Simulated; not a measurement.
# Rh3Be, r2SCAN: a self-consistent calculation at fixed positions

Program: an electronic-structure code (development build), plane waves with its own PAW datasets. The cell is a known structure type with other elements put in, then strained and with its atoms displaced. It was generated, and needn't be a real material.

## Input

Lengths are in Å, energies in eV and positions fractional. Keys for the starting density, mixing and convergence are left out.

```yaml
crystal:
  lattice:
    - [3.541356, -0.051152, -0.024144]
    - [-0.051152, 3.636282, 0.028958]
    - [-0.024144, 0.028958, 3.593195]
  atoms:
    - { symbol: Rh, position: [0.000732, 0.444742, 0.467078] }
    - { symbol: Rh, position: [0.501202, 0.921661, 0.527999] }
    - { symbol: Rh, position: [0.540967, 0.425026, 0.98457] }
    - { symbol: Be, position: [0.029997, 0.029901, 0.013721] }
kpoints:
  mp_grid: { grid: [5, 5, 5], shift: [0.0, 0.5, 0.0] }
magnetization:
  spin_polarized: false
scf:
  occupations: { method: gaussian, width: 0.0102 }
  lower_state_search: "off"
hamiltonian:
  pseudopotentials: { kind: paw }
  xc: r2scan
basis:
  ecutwfc: 500
```

## Result

- Free energy: -19338.6108 eV per cell, -4834.6527 eV per atom (its zero depends on the PAW datasets)
- Energy extrapolated to zero smearing: -19338.6107 eV per cell
- Valence electrons: 53
- k-points at the start of the run: 63
- Spin: not polarised

Electrons near each atom are the smooth valence density's integral over a sphere (radii in Å: Rh 1.40, Be 1.31). The spheres may overlap, only waves up to 11 Å⁻¹ are summed, and the values aren't ionic charges.

| Atom | Electrons |
|---|---|
| Rh 1 | 16.90 |
| Rh 2 | 16.80 |
| Rh 3 | 16.91 |
| Be 4 | 2.45 |

Long-wave Fourier components of the smooth valence density, as its integral over the cell times exp(-iG·r), in electrons:

| h k l | d, Å | Re | Im |
|---|---|---|---|
| 0 1 0 | 3.635 | -10.8 | -4.17 |
| 0 0 1 | 3.593 | -10.9 | 0.73 |
| 1 0 0 | 3.540 | -10.8 | 2.94 |
| 0 1 1 | 2.575 | -8.43 | -3.15 |
| 1 -1 0 | 2.573 | -9.58 | 1.50 |
| 1 0 -1 | 2.538 | -8.17 | 6.60 |
| 0 1 -1 | 2.535 | -6.28 | -7.80 |
| 1 0 1 | 2.505 | -8.57 | -2.13 |
| 1 1 0 | 2.501 | -7.35 | -5.47 |
| 1 -1 -1 | 2.112 | 17.9 | -11.4 |
| 1 -1 1 | 2.071 | 18.1 | -9.54 |
| 1 1 1 | 2.054 | 19.1 | 7.79 |
| 1 1 -1 | 2.051 | 19.2 | 5.94 |
| 0 2 0 | 1.817 | 10.8 | 12.9 |

This state isn't known to be the ground state.
